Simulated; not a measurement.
# Si2Ru3La, LDA: a self-consistent calculation at fixed positions

Program: an electronic-structure code (development build), plane waves with its own PAW datasets. The cell is a known structure type with other elements put in, then strained and with its atoms displaced. It was generated, and needn't be a real material.

## Input

Lengths are in Å, energies in eV and positions fractional. Keys for the starting density, mixing and convergence are left out.

```yaml
crystal:
  lattice:
    - [2.965797, 5.134941, 0.002421]
    - [-2.963065, 5.133364, 0.002223]
    - [0.000106, 0.001438, 3.177406]
  atoms:
    - { symbol: Si, position: [0.301621, 0.355128, 0.036325] }
    - { symbol: Si, position: [0.653769, 0.672079, 0.057141] }
    - { symbol: Ru, position: [0.493283, 0.532368, 0.499496] }
    - { symbol: Ru, position: [0.544431, 0.991571, 0.458951] }
    - { symbol: Ru, position: [0.976765, 0.531177, 0.517337] }
    - { symbol: La, position: [0.011766, 0.979336, 0.976195] }
kpoints:
  mp_grid: { grid: [4, 4, 6], shift: [0.0, 0.0, 0.0] }
magnetization:
  spin_polarized: false
scf:
  occupations: { method: fermi_dirac }
  lower_state_search: "off"
hamiltonian:
  pseudopotentials: { kind: paw }
  xc: lda
basis:
  ecutwfc: 420
```

## Result

- Free energy: -24570.5741 eV per cell, -4095.0957 eV per atom (its zero depends on the PAW datasets)
- Energy extrapolated to zero smearing: -24570.5266 eV per cell
- Valence electrons: 67
- k-points at the start of the run: 52
- Spin: not polarised

Electrons near each atom are the smooth valence density's integral over a sphere (radii in Å: Si 1.40, Ru 1.40, La 1.40). The spheres may overlap, only waves up to 11 Å⁻¹ are summed, and the values aren't ionic charges.

| Atom | Electrons |
|---|---|
| Si 1 | 4.12 |
| Si 2 | 5.13 |
| Ru 3 | 15.61 |
| Ru 4 | 15.57 |
| Ru 5 | 15.68 |
| La 6 | 8.30 |

Long-wave Fourier components of the smooth valence density, as its integral over the cell times exp(-iG·r), in electrons:

| h k l | d, Å | Re | Im |
|---|---|---|---|
| 1 0 0 | 5.136 | -7.81 | 4.21 |
| 1 1 0 | 5.134 | -8.31 | 1.78 |
| 0 1 0 | 5.133 | -8.21 | 7.28 |
| 0 0 1 | 3.177 | -23.4 | -1.77 |
| 2 1 0 | 2.965 | -4.83 | -3.97 |
| 1 -1 0 | 2.964 | -3.07 | 1.94 |
| 1 2 0 | 2.964 | -3.29 | 3.46 |
| 1 1 1 | 2.703 | 11.1 | 1.23 |
| 1 0 1 | 2.703 | 11.4 | 0.35 |
| 0 1 1 | 2.702 | 11.1 | -5.83 |
| 1 0 -1 | 2.701 | 10.2 | -7.48 |
| 0 1 -1 | 2.701 | 11.0 | -1.07 |
| 1 1 -1 | 2.701 | 10.5 | -2.74 |
| 2 0 0 | 2.568 | 25.1 | -1.98 |

This state isn't known to be the ground state.
